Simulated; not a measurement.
# I2Se4K2, LDA with spin-orbit coupling: a self-consistent calculation at fixed positions

Program: an electronic-structure code (development build), plane waves with its own PAW datasets. The cell is a known structure type with other elements put in, at an estimated volume. It was generated, and needn't be a real material.

## Input

Lengths are in Å, energies in eV and positions fractional. Keys for the starting density, mixing and convergence are left out.

```yaml
crystal:
  lattice:
    - [8.229618, 0.0, 0.0]
    - [0.0, 8.229618, 0.0]
    - [0.0, 0.0, 3.917593]
  atoms:
    - { symbol: I, position: [0.5, 0.0, 0.0] }
    - { symbol: I, position: [0.0, 0.5, 0.0] }
    - { symbol: Se, position: [0.347, 0.1528, 0.5] }
    - { symbol: Se, position: [0.8472, 0.347, 0.5] }
    - { symbol: Se, position: [0.653, 0.8472, 0.5] }
    - { symbol: Se, position: [0.1528, 0.653, 0.5] }
    - { symbol: K, position: [0.0, 0.0, 0.0] }
    - { symbol: K, position: [0.5, 0.5, 0.0] }
kpoints:
  mp_grid: { grid: [3, 3, 5], shift: [0.5, 0.5, 0.0] }
magnetization:
  noncollinear: true
  spin_orbit: true
scf:
  occupations: { method: fermi_dirac }
hamiltonian:
  pseudopotentials: { kind: paw_fr }
  xc: lda
basis:
  ecutwfc: 420
```

## Result

- Free energy: -39245.4576 eV per cell, -4905.6822 eV per atom (its zero depends on the PAW datasets)
- Energy extrapolated to zero smearing: -39245.4315 eV per cell
- Valence electrons: 116
- k-points at the start of the run: 9
- Spin: spinor wavefunctions, with every site's spin moment under 0.01 μB

Electrons near each atom are the smooth valence density's integral over a sphere (radii in Å: I 1.40, Se 1.40, K 1.40). The spheres may overlap, only waves up to 11 Å⁻¹ are summed, and the values aren't ionic charges.

| Atom | Electrons |
|---|---|
| I 1 | 15.09 |
| I 2 | 15.09 |
| Se 3 | 14.98 |
| Se 4 | 14.98 |
| Se 5 | 14.98 |
| Se 6 | 14.98 |
| K 7 | 7.80 |
| K 8 | 7.80 |

Long-wave Fourier components of the smooth valence density, as its integral over the cell times exp(-iG·r), in electrons:

| h k l | d, Å | Re | Im |
|---|---|---|---|
| 0 1 0 | 8.230 | 0.03 | 0.00 |
| 1 0 0 | 8.230 | 0.03 | 0.00 |
| 1 1 0 | 5.819 | -32.8 | 0.00 |
| 1 -1 0 | 5.819 | -32.8 | 0.00 |
| 0 2 0 | 4.115 | 19.7 | 0.00 |
| 2 0 0 | 4.115 | 19.7 | 0.00 |
| 0 0 1 | 3.918 | -14.2 | 0.00 |
| 1 2 0 | 3.680 | -37.5 | 0.00 |
| 1 -2 0 | 3.680 | 37.4 | 0.00 |
| 2 1 0 | 3.680 | 37.4 | 0.00 |
| 2 -1 0 | 3.680 | -37.5 | 0.00 |
| 0 1 1 | 3.537 | -0.02 | 0.00 |
| 0 1 -1 | 3.537 | -0.02 | 0.00 |
| 1 0 1 | 3.537 | -0.02 | 0.00 |

This state isn't known to be the ground state.
